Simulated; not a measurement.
# Ge4Fe8O16, RPBE +U: a self-consistent calculation at fixed positions

Program: an electronic-structure code (development build), plane waves with its own PAW datasets. The cell is disordered. It was generated, and needn't be a real material.

## Input

Lengths are in Å, energies in eV and positions fractional. Keys for the starting density, mixing and convergence are left out.

```yaml
crystal:
  lattice:
    - [6.178577, 0.438254, 0.589938]
    - [1.293929, 6.989664, -0.904614]
    - [0.12957, -0.402713, 7.841586]
  atoms:
    - { symbol: Ge, position: [0.491505, 0.248447, 0.537878], spin: 0.0 }
    - { symbol: Ge, position: [0.058163, 0.706657, 0.897244], spin: 0.0 }
    - { symbol: Ge, position: [0.668458, 0.96436, 0.928447], spin: 0.0 }
    - { symbol: Ge, position: [0.990092, 0.980593, 0.716358], spin: 0.0 }
    - { symbol: Fe, position: [0.986191, 0.360415, 0.084852], spin: 4.0 }
    - { symbol: Fe, position: [0.612886, 0.253946, 0.206165], spin: 4.0 }
    - { symbol: Fe, position: [0.780627, 0.634877, 0.672755], spin: 4.0 }
    - { symbol: Fe, position: [0.289579, 0.919641, 0.075375], spin: 4.0 }
    - { symbol: Fe, position: [0.42107, 0.617752, 0.498725], spin: 4.0 }
    - { symbol: Fe, position: [0.22902, 0.01529, 0.434042], spin: 4.0 }
    - { symbol: Fe, position: [0.901269, 0.751381, 0.235664], spin: 4.0 }
    - { symbol: Fe, position: [0.305147, 0.147479, 0.808945], spin: 4.0 }
    - { symbol: O, position: [0.645299, 0.568122, 0.232203], spin: 0.0 }
    - { symbol: O, position: [0.624119, 0.941774, 0.617267], spin: 0.0 }
    - { symbol: O, position: [0.269317, 0.707681, 0.263384], spin: 0.0 }
    - { symbol: O, position: [0.025869, 0.336415, 0.542017], spin: 0.0 }
    - { symbol: O, position: [0.951528, 0.078081, 0.262227], spin: 0.0 }
    - { symbol: O, position: [0.045937, 0.735238, 0.489851], spin: 0.0 }
    - { symbol: O, position: [0.371396, 0.367847, 0.027028], spin: 0.0 }
    - { symbol: O, position: [0.16993, 0.343022, 0.324952], spin: 0.0 }
    - { symbol: O, position: [0.580817, 0.987661, 0.316463], spin: 0.0 }
    - { symbol: O, position: [0.778068, 0.402788, 0.426443], spin: 0.0 }
    - { symbol: O, position: [0.847608, 0.094305, 0.495919], spin: 0.0 }
    - { symbol: O, position: [0.45348, 0.572765, 0.825687], spin: 0.0 }
    - { symbol: O, position: [0.688927, 0.275034, 0.874493], spin: 0.0 }
    - { symbol: O, position: [0.413273, 0.814014, 0.765558], spin: 0.0 }
    - { symbol: O, position: [0.949391, 0.322613, 0.773629], spin: 0.0 }
    - { symbol: O, position: [0.46727, 0.592208, 0.060726], spin: 0.0 }
kpoints:
  mp_grid: { grid: [3, 3, 3], shift: [0.0, 0.5, 0.5] }
magnetization:
  spin_polarized: true
scf:
  occupations: { method: fermi_dirac }
hamiltonian:
  pseudopotentials: { kind: paw }
  xc: rpbe
  hubbard:
    projectors: all-electron-ortho-atomic
    sites: [{ species: Fe, l: d, u_eff: 2.4 }]
basis:
  ecutwfc: 420
```

## Result

- Free energy: -62134.5646 eV per cell, -2219.0916 eV per atom (its zero depends on the PAW datasets)
- Energy extrapolated to zero smearing: -62134.4002 eV per cell
- Valence electrons: 280
- k-points at the start of the run: 14
- Spin: collinear

Electrons near each atom are the smooth valence density's integral over a sphere (radii in Å: Ge 1.40, Fe 1.40, O 0.95). The spheres may overlap, only waves up to 11 Å⁻¹ are summed, and the values aren't ionic charges. The spin moments are the program's own, from other spheres that don't overlap.

| Atom | Electrons | Spin moment, μB |
|---|---|---|
| Ge 1 | 12.74 | -0.01 |
| Ge 2 | 12.83 | -0.04 |
| Ge 3 | 12.90 | -0.02 |
| Ge 4 | 12.94 | -0.01 |
| Fe 5 | 14.86 | 3.42 |
| Fe 6 | 15.06 | 3.42 |
| Fe 7 | 15.00 | -3.45 |
| Fe 8 | 15.02 | 3.32 |
| Fe 9 | 14.95 | -3.44 |
| Fe 10 | 15.09 | -3.40 |
| Fe 11 | 14.92 | 3.43 |
| Fe 12 | 15.23 | 3.11 |
| O 13 | 5.46 | 0.02 |
| O 14 | 5.43 | 0.09 |
| O 15 | 5.46 | 0.03 |
| O 16 | 5.36 | -0.07 |
| O 17 | 5.45 | 0.00 |
| O 18 | 5.50 | -0.09 |
| O 19 | 5.41 | -0.07 |
| O 20 | 5.37 | 0.06 |
| O 21 | 5.53 | 0.08 |
| O 22 | 5.42 | -0.08 |
| O 23 | 5.46 | -0.16 |
| O 24 | 5.38 | -0.23 |
| O 25 | 5.36 | 0.01 |
| O 26 | 5.48 | -0.10 |
| O 27 | 5.42 | 0.01 |
| O 28 | 5.32 | -0.09 |

Long-wave Fourier components of the smooth valence density, as its integral over the cell times exp(-iG·r), in electrons:

| h k l | d, Å | Re | Im |
|---|---|---|---|
| 0 0 1 | 7.641 | -4.45 | -1.34 |
| 0 1 0 | 6.815 | 16.0 | 0.72 |
| 1 0 0 | 5.973 | -1.75 | -1.91 |
| 0 1 -1 | 5.701 | 6.17 | -7.93 |
| 1 1 0 | 5.214 | 6.25 | -5.73 |
| 1 0 1 | 5.106 | 3.82 | -3.50 |
| 0 1 1 | 4.635 | -5.82 | 9.99 |
| 1 0 -1 | 4.388 | 3.78 | -2.45 |
| 1 1 -1 | 4.351 | -12.8 | 19.4 |
| 1 1 1 | 4.264 | -6.26 | -8.45 |
| 1 -1 0 | 4.005 | -2.07 | -24.8 |
| 1 -1 1 | 3.929 | -24.3 | 19.5 |
| 0 0 2 | 3.821 | -3.24 | -1.01 |
| 0 1 -2 | 3.670 | -6.91 | -23.2 |

This state isn't known to be the ground state.
